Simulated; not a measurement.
# In2ZnTe4, PBE: a self-consistent calculation at fixed positions

Program: an electronic-structure code (development build), plane waves with its own PAW datasets. The cell is strained, with displaced atoms. It was generated, and needn't be a real material.

## Input

Lengths are in Å, energies in eV and positions fractional. Keys for the starting density, mixing and convergence are left out.

```yaml
crystal:
  lattice:
    - [-0.005389, 5.931529, -0.009454]
    - [5.934922, -0.005389, -0.002151]
    - [2.966917, 2.972521, -5.956914]
  atoms:
    - { symbol: In, position: [0.490777, 0.525773, 0.992997] }
    - { symbol: In, position: [0.714798, 0.225908, 0.526945] }
    - { symbol: Zn, position: [0.016281, 0.010355, 0.005776] }
    - { symbol: Te, position: [0.396588, 0.318132, 0.739183] }
    - { symbol: Te, position: [0.63325, 0.123377, 0.225532] }
    - { symbol: Te, position: [0.881909, 0.875742, 0.729379] }
    - { symbol: Te, position: [0.086508, 0.589728, 0.269256] }
kpoints:
  mp_grid: { grid: [4, 4, 3], shift: [0.0, 0.5, 0.0] }
magnetization:
  spin_polarized: false
scf:
  occupations: { method: fermi_dirac, width: 0.063 }
  lower_state_search: "off"
hamiltonian:
  pseudopotentials: { kind: paw }
  xc: pbe
basis:
  ecutwfc: 420
```

## Result

- Free energy: -42431.3862 eV per cell, -6061.6266 eV per atom (its zero depends on the PAW datasets)
- Energy extrapolated to zero smearing: -42431.3862 eV per cell
- Valence electrons: 102
- k-points at the start of the run: 24
- Spin: not polarised

Electrons near each atom are the smooth valence density's integral over a sphere (radii in Å: In 1.40, Zn 1.40, Te 1.40). The spheres may overlap, only waves up to 11 Å⁻¹ are summed, and the values aren't ionic charges.

| Atom | Electrons |
|---|---|
| In 1 | 11.70 |
| In 2 | 12.30 |
| Zn 3 | 11.49 |
| Te 4 | 14.69 |
| Te 5 | 14.29 |
| Te 6 | 14.35 |
| Te 7 | 14.35 |

Long-wave Fourier components of the smooth valence density, as its integral over the cell times exp(-iG·r), in electrons:

| h k l | d, Å | Re | Im |
|---|---|---|---|
| 0 0 1 | 5.951 | 8.58 | 2.04 |
| 1 0 1 | 5.316 | -0.81 | -14.6 |
| 0 1 1 | 5.313 | 2.73 | 13.6 |
| 0 1 0 | 5.310 | 3.79 | -14.3 |
| 1 0 0 | 5.302 | -0.76 | 12.5 |
| 1 -1 0 | 4.199 | 7.99 | -4.53 |
| 1 1 1 | 4.192 | 9.30 | -3.57 |
| 1 -1 1 | 3.434 | 28.9 | 41.6 |
| 1 1 2 | 3.431 | 36.5 | -42.4 |
| 1 -1 -1 | 3.428 | 17.3 | -36.5 |
| 1 1 0 | 3.422 | 18.9 | 41.3 |
| 1 0 2 | 3.303 | 4.93 | 5.94 |
| 0 1 2 | 3.299 | -5.15 | -10.2 |
| 0 1 -1 | 3.297 | -0.69 | 2.68 |

This state isn't known to be the ground state.
